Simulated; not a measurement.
# Nb2O8Fe4, r2SCAN: a self-consistent calculation at fixed positions

Program: an electronic-structure code (development build), plane waves with its own PAW datasets. The cell is a known structure type with other elements put in, at an estimated volume. It was generated, and needn't be a real material.

## Input

Lengths are in Å, energies in eV and positions fractional. Keys for the starting density, mixing and convergence are left out.

```yaml
crystal:
  lattice:
    - [0.0, 4.120384, 4.120384]
    - [4.120384, 0.0, 4.120384]
    - [4.120384, 4.120384, 0.0]
  atoms:
    - { symbol: Nb, position: [0.0, 0.0, 0.0] }
    - { symbol: Nb, position: [0.25, 0.25, 0.25] }
    - { symbol: O, position: [0.375, 0.375, 0.375] }
    - { symbol: O, position: [0.375, 0.875, 0.875] }
    - { symbol: O, position: [0.375, 0.375, 0.875] }
    - { symbol: O, position: [0.875, 0.375, 0.875] }
    - { symbol: O, position: [0.875, 0.375, 0.375] }
    - { symbol: O, position: [0.875, 0.875, 0.875] }
    - { symbol: O, position: [0.375, 0.875, 0.375] }
    - { symbol: O, position: [0.875, 0.875, 0.375] }
    - { symbol: Fe, position: [0.625, 0.625, 0.625] }
    - { symbol: Fe, position: [0.125, 0.625, 0.625] }
    - { symbol: Fe, position: [0.625, 0.625, 0.125] }
    - { symbol: Fe, position: [0.625, 0.125, 0.625] }
kpoints:
  mp_grid: { grid: [4, 4, 4], shift: [0.0, 0.0, 0.0] }
magnetization:
  spin_polarized: false
scf:
  occupations: { method: gaussian, width: 0.0722 }
  lower_state_search: "off"
hamiltonian:
  pseudopotentials: { kind: paw }
  xc: r2scan
basis:
  ecutwfc: 500
```

## Result

- Free energy: -31616.4908 eV per cell, -2258.3208 eV per atom (its zero depends on the PAW datasets)
- Energy extrapolated to zero smearing: -31616.4770 eV per cell
- Valence electrons: 138
- k-points at the start of the run: 8
- Spin: not polarised

Electrons near each atom are the smooth valence density's integral over a sphere (radii in Å: Nb 1.40, O 0.95, Fe 1.40). The spheres may overlap, only waves up to 11 Å⁻¹ are summed, and the values aren't ionic charges.

| Atom | Electrons |
|---|---|
| Nb 1 | 13.34 |
| Nb 2 | 13.34 |
| O 3 | 5.89 |
| O 4 | 5.89 |
| O 5 | 5.89 |
| O 6 | 5.89 |
| O 7 | 5.89 |
| O 8 | 5.89 |
| O 9 | 5.89 |
| O 10 | 5.89 |
| Fe 11 | 16.03 |
| Fe 12 | 16.03 |
| Fe 13 | 16.03 |
| Fe 14 | 16.03 |

Long-wave Fourier components of the smooth valence density, as its integral over the cell times exp(-iG·r), in electrons:

| h k l | d, Å | Re | Im |
|---|---|---|---|
| 0 0 1 | 4.758 | -9.91 | 9.91 |
| 0 1 0 | 4.758 | -9.91 | 9.91 |
| 1 0 0 | 4.758 | -9.91 | 9.91 |
| 1 1 1 | 4.758 | -9.91 | -9.91 |
| 0 1 -1 | 2.914 | 13.1 | 0.00 |
| 1 0 -1 | 2.914 | 13.1 | 0.00 |
| 1 1 2 | 2.914 | 13.1 | 0.00 |
| 1 2 1 | 2.914 | 13.1 | 0.00 |
| 1 -1 0 | 2.914 | 13.1 | 0.00 |
| 2 1 1 | 2.914 | 13.1 | 0.00 |
| 0 1 2 | 2.485 | 19.9 | 19.9 |
| 0 2 1 | 2.485 | 19.9 | 19.9 |
| 1 0 2 | 2.485 | 19.9 | 19.9 |
| 1 1 -1 | 2.485 | 19.9 | -19.9 |

This state isn't known to be the ground state.
